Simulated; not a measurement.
# TbRu6, r2SCAN +U: a self-consistent calculation at fixed positions

Program: an electronic-structure code (development build), plane waves with its own PAW datasets. The cell is a crystal's, with a point defect. It was generated, and needn't be a real material.

## Input

Lengths are in Å, energies in eV and positions fractional. Keys for the starting density, mixing and convergence are left out.

```yaml
crystal:
  lattice:
    - [8.016404, -0.020744, -0.051546]
    - [-0.010372, 4.019974, -0.022569]
    - [-0.025773, -0.022569, 4.062244]
  atoms:
    - { symbol: Tb, position: [0.995434, 0.994429, 0.989576] }
    - { symbol: Ru, position: [0.002287, 0.487833, 0.510947] }
    - { symbol: Ru, position: [0.502264, 0.484686, 0.493813] }
    - { symbol: Ru, position: [0.244492, 0.00877, 0.493882] }
    - { symbol: Ru, position: [0.752441, 0.994887, 0.527006] }
    - { symbol: Ru, position: [0.259316, 0.498418, 0.002968] }
    - { symbol: Ru, position: [0.745882, 0.515538, 0.982883] }
kpoints:
  mp_grid: { grid: [3, 5, 5], shift: [0.0, 0.0, 0.5] }
magnetization:
  spin_polarized: false
scf:
  occupations: { method: gaussian, width: 0.0177 }
hamiltonian:
  pseudopotentials: { kind: paw }
  xc: r2scan
  hubbard:
    projectors: all-electron-ortho-atomic
    sites: [{ species: Tb, l: f, u_eff: 2.15 }]
basis:
  ecutwfc: 500
```

## Result

- Free energy: -45288.2604 eV per cell, -6469.7515 eV per atom (its zero depends on the PAW datasets)
- Energy extrapolated to zero smearing: -45288.2593 eV per cell
- Valence electrons: 115
- k-points at the start of the run: 38
- Spin: not polarised

Electrons near each atom are the smooth valence density's integral over a sphere (radii in Å: Tb 1.40, Ru 1.40). The spheres may overlap, only waves up to 11 Å⁻¹ are summed, and the values aren't ionic charges.

| Atom | Electrons |
|---|---|
| Tb 1 | 17.21 |
| Ru 2 | 15.15 |
| Ru 3 | 14.79 |
| Ru 4 | 14.97 |
| Ru 5 | 15.01 |
| Ru 6 | 14.93 |
| Ru 7 | 14.98 |

Eigenvalues of the Hubbard occupation matrices (for one spin):

- Tb 1 4f: 0.03 0.04 0.05 0.98 0.99 0.99 1.00

Long-wave Fourier components of the smooth valence density, as its integral over the cell times exp(-iG·r), in electrons:

| h k l | d, Å | Re | Im |
|---|---|---|---|
| 1 0 0 | 8.016 | 16.9 | 0.53 |
| 0 0 1 | 4.062 | -9.63 | 3.94 |
| 0 1 0 | 4.020 | -9.57 | -0.80 |
| 2 0 0 | 4.008 | -9.59 | 0.44 |
| 1 0 -1 | 3.642 | 15.4 | -1.60 |
| 1 0 1 | 3.605 | 7.80 | 2.54 |
| 1 -1 0 | 3.601 | 16.7 | -0.21 |
| 1 1 0 | 3.586 | 12.3 | 1.07 |
| 0 1 -1 | 2.873 | -6.92 | 2.19 |
| 2 0 -1 | 2.871 | -7.24 | 3.17 |
| 2 -1 0 | 2.846 | -7.13 | 1.99 |
| 0 1 1 | 2.841 | -7.18 | 3.81 |
| 2 0 1 | 2.835 | -7.22 | 1.09 |
| 2 1 0 | 2.831 | -7.20 | -1.57 |

This state isn't known to be the ground state.
